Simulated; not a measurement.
# H2TiGa2, PBE: a self-consistent calculation at fixed positions

Program: an electronic-structure code (development build), plane waves with its own PAW datasets. The cell is a known structure type with other elements put in, then strained and with its atoms displaced. It was generated, and needn't be a real material.

## Input

Lengths are in Å, energies in eV and positions fractional. Keys for the starting density, mixing and convergence are left out.

```yaml
crystal:
  lattice:
    - [2.075503, 3.633151, 0.022245]
    - [-2.020854, 3.601599, 0.073329]
    - [-0.055264, 0.059695, 4.497687]
  atoms:
    - { symbol: H, position: [0.324394, 0.344196, 0.112411] }
    - { symbol: H, position: [0.654071, 0.674195, 0.877196] }
    - { symbol: Ti, position: [0.9993, 0.004536, 0.997947] }
    - { symbol: Ga, position: [0.326214, 0.339444, 0.462137] }
    - { symbol: Ga, position: [0.680893, 0.6672, 0.530985] }
kpoints:
  mp_grid: { grid: [5, 5, 4], shift: [0.0, 0.5, 0.5] }
magnetization:
  spin_polarized: false
scf:
  occupations: { method: fermi_dirac }
  lower_state_search: "off"
hamiltonian:
  pseudopotentials: { kind: paw }
  xc: pbe
basis:
  ecutwfc: 420
```

## Result

- Free energy: -10095.4371 eV per cell, -2019.0874 eV per atom (its zero depends on the PAW datasets)
- Energy extrapolated to zero smearing: -10095.3477 eV per cell
- Valence electrons: 40
- k-points at the start of the run: 50
- Spin: not polarised

Electrons near each atom are the smooth valence density's integral over a sphere (radii in Å: H 0.66, Ti 1.40, Ga 1.40). The spheres may overlap, only waves up to 11 Å⁻¹ are summed, and the values aren't ionic charges.

| Atom | Electrons |
|---|---|
| H 1 | 0.68 |
| H 2 | 0.68 |
| Ti 3 | 10.43 |
| Ga 4 | 12.44 |
| Ga 5 | 12.45 |

Long-wave Fourier components of the smooth valence density, as its integral over the cell times exp(-iG·r), in electrons:

| h k l | d, Å | Re | Im |
|---|---|---|---|
| 0 0 1 | 4.495 | -10.7 | -0.30 |
| 1 1 0 | 3.616 | -3.32 | 0.26 |
| 1 0 0 | 3.588 | -1.34 | 0.17 |
| 0 1 0 | 3.540 | -2.83 | 0.03 |
| 1 1 1 | 2.855 | 19.8 | -0.34 |
| 0 1 1 | 2.829 | 11.3 | -0.07 |
| 1 0 -1 | 2.816 | 18.0 | -0.53 |
| 1 0 1 | 2.792 | 9.74 | -0.01 |
| 1 1 -1 | 2.781 | 11.7 | -0.62 |
| 0 1 -1 | 2.735 | 18.7 | -0.80 |
| 0 0 2 | 2.248 | 19.4 | 0.74 |
| 2 1 0 | 2.092 | 20.3 | -0.95 |
| 1 2 0 | 2.063 | 20.1 | -1.22 |
| 1 -1 0 | 2.047 | 19.9 | 0.26 |

This state isn't known to be the ground state.
